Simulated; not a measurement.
# CeN, r2SCAN: a self-consistent calculation at fixed positions

Program: an electronic-structure code (development build), plane waves with its own PAW datasets. The cell is a known structure type with other elements put in, at an estimated volume. It was generated, and needn't be a real material.

## Input

Lengths are in Å, energies in eV and positions fractional. Keys for the starting density, mixing and convergence are left out.

```yaml
crystal:
  lattice:
    - [0.0, 2.45718182, 2.45718182]
    - [2.45718182, 0.0, 2.45718182]
    - [2.45718182, 2.45718182, 0.0]
  atoms:
    - { symbol: Ce, position: [0.0, 0.0, 0.0], spin: 1.0 }
    - { symbol: "N", position: [0.5, 0.5, 0.5] }
kpoints:
  mp_grid: { grid: [6, 6, 6], shift: [0.0, 0.0, 0.0] }
magnetization:
  spin_polarized: true
scf:
  occupations: { method: fermi_dirac }
  lower_state_search: "off"
hamiltonian:
  pseudopotentials: { kind: paw }
  xc: r2scan
basis:
  ecutwfc: 500
```

## Result

- Free energy: -6977.8161 eV per cell, -3488.9081 eV per atom (its zero depends on the PAW datasets)
- Energy extrapolated to zero smearing: -6977.7901 eV per cell
- Valence electrons: 17
- k-points at the start of the run: 16
- Spin: collinear, with every site's spin moment under 0.01 μB

Electrons near each atom are the smooth valence density's integral over a sphere (radii in Å: Ce 1.40, N 1.02). The spheres may overlap, only waves up to 11 Å⁻¹ are summed, and the values aren't ionic charges.

| Atom | Electrons |
|---|---|
| Ce 1 | 9.54 |
| N 2 | 4.92 |

Long-wave Fourier components of the smooth valence density, as its integral over the cell times exp(-iG·r), in electrons:

| h k l | d, Å | Re | Im |
|---|---|---|---|
| 0 0 1 | 2.837 | 0.76 | 0.00 |
| 0 1 0 | 2.837 | 0.76 | 0.00 |
| 1 0 0 | 2.837 | 0.76 | 0.00 |
| 1 1 1 | 2.837 | 0.76 | 0.00 |
| 0 1 1 | 2.457 | 5.85 | 0.00 |
| 1 0 1 | 2.457 | 5.85 | 0.00 |
| 1 1 0 | 2.457 | 5.85 | 0.00 |
| 0 1 -1 | 1.738 | 2.02 | 0.00 |
| 1 0 -1 | 1.738 | 2.02 | 0.00 |
| 1 1 2 | 1.738 | 2.02 | 0.00 |
| 1 2 1 | 1.738 | 2.02 | 0.00 |
| 1 -1 0 | 1.738 | 2.02 | 0.00 |
| 2 1 1 | 1.738 | 2.02 | 0.00 |
| 0 1 2 | 1.482 | -1.24 | 0.00 |

This state isn't known to be the ground state. An open f shell has many self-consistent states, and a run often ends in a higher one.
